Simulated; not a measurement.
# Ag2Cr4Te7S, PBE: a self-consistent calculation at fixed positions

Program: an electronic-structure code (development build), plane waves with its own PAW datasets. The cell is a crystal's, with a point defect. It was generated, and needn't be a real material.

## Input

Lengths are in Å, energies in eV and positions fractional. Keys for the starting density, mixing and convergence are left out.

```yaml
crystal:
  lattice:
    - [-0.298219, 5.790033, 5.87417]
    - [5.749628, 0.073153, 5.502798]
    - [5.888333, 5.557367, -0.065552]
  atoms:
    - { symbol: Ag, position: [0.069354, 0.139565, 0.151088], spin: 0.0 }
    - { symbol: Ag, position: [0.874747, 0.876981, 0.871652], spin: 0.0 }
    - { symbol: Cr, position: [0.523174, 0.519306, 0.46326], spin: 3.0 }
    - { symbol: Cr, position: [0.984074, 0.48887, 0.549887], spin: 3.0 }
    - { symbol: Cr, position: [0.437064, 0.54241, 0.026009], spin: 3.0 }
    - { symbol: Cr, position: [0.466907, 0.044815, 0.448953], spin: 3.0 }
    - { symbol: Te, position: [0.274734, 0.237565, 0.258201], spin: 0.0 }
    - { symbol: Te, position: [0.339318, 0.707513, 0.738571], spin: 0.0 }
    - { symbol: Te, position: [0.257533, 0.258476, 0.69574], spin: 0.0 }
    - { symbol: Te, position: [0.714707, 0.32797, 0.747287], spin: 0.0 }
    - { symbol: S, position: [0.707873, 0.29518, 0.260857], spin: 0.0 }
    - { symbol: Te, position: [0.729762, 0.74115, 0.753927], spin: 0.0 }
    - { symbol: Te, position: [0.225537, 0.746202, 0.274018], spin: 0.0 }
    - { symbol: Te, position: [0.750223, 0.719974, 0.267627], spin: 0.0 }
kpoints:
  mp_grid: { grid: [3, 3, 3], shift: [0.0, 0.0, 0.5] }
magnetization:
  spin_polarized: true
scf:
  occupations: { method: fermi_dirac }
hamiltonian:
  pseudopotentials: { kind: paw }
  xc: pbe
total_charge: 2
basis:
  ecutwfc: 420
```

## Result

- Free energy: -78469.5201 eV per cell, -5604.9657 eV per atom (its zero depends on the PAW datasets)
- Energy extrapolated to zero smearing: -78469.3821 eV per cell
- Valence electrons: 210
- k-points at the start of the run: 14
- Spin: collinear

Electrons near each atom are the smooth valence density's integral over a sphere (radii in Å: Ag 1.40, Cr 1.40, Te 1.40, S 1.32). The spheres may overlap, only waves up to 11 Å⁻¹ are summed, and the values aren't ionic charges. The spin moments are the program's own, from other spheres that don't overlap.

| Atom | Electrons | Spin moment, μB |
|---|---|---|
| Ag 1 | 18.01 | -0.06 |
| Ag 2 | 17.98 | -0.05 |
| Cr 3 | 13.12 | 2.67 |
| Cr 4 | 13.18 | 2.66 |
| Cr 5 | 13.26 | 2.53 |
| Cr 6 | 13.34 | 2.33 |
| Te 7 | 14.31 | -0.09 |
| Te 8 | 14.20 | -0.11 |
| Te 9 | 14.07 | -0.14 |
| Te 10 | 14.07 | -0.14 |
| S 11 | 5.08 | -0.23 |
| Te 12 | 14.00 | -0.18 |
| Te 13 | 14.09 | -0.15 |
| Te 14 | 14.09 | -0.15 |

Long-wave Fourier components of the smooth valence density, as its integral over the cell times exp(-iG·r), in electrons:

| h k l | d, Å | Re | Im |
|---|---|---|---|
| 1 0 0 | 7.008 | -10.6 | -6.58 |
| 0 0 1 | 6.634 | -12.2 | 1.73 |
| 1 1 1 | 6.557 | 14.2 | 8.60 |
| 0 1 0 | 6.434 | -16.8 | 9.31 |
| 0 1 1 | 5.954 | 3.96 | -3.06 |
| 1 1 0 | 5.704 | -5.26 | -10.0 |
| 1 0 1 | 5.630 | -8.63 | 2.46 |
| 1 0 -1 | 4.279 | 40.8 | 6.93 |
| 1 -1 0 | 4.142 | 42.2 | 1.01 |
| 2 1 1 | 4.116 | -38.7 | -30.5 |
| 1 1 2 | 4.042 | -21.2 | 11.4 |
| 1 2 1 | 3.975 | -24.0 | -7.71 |
| 0 1 -1 | 3.906 | 24.6 | 16.6 |
| 1 -1 -1 | 3.679 | 36.7 | 22.0 |

This state isn't known to be the ground state.
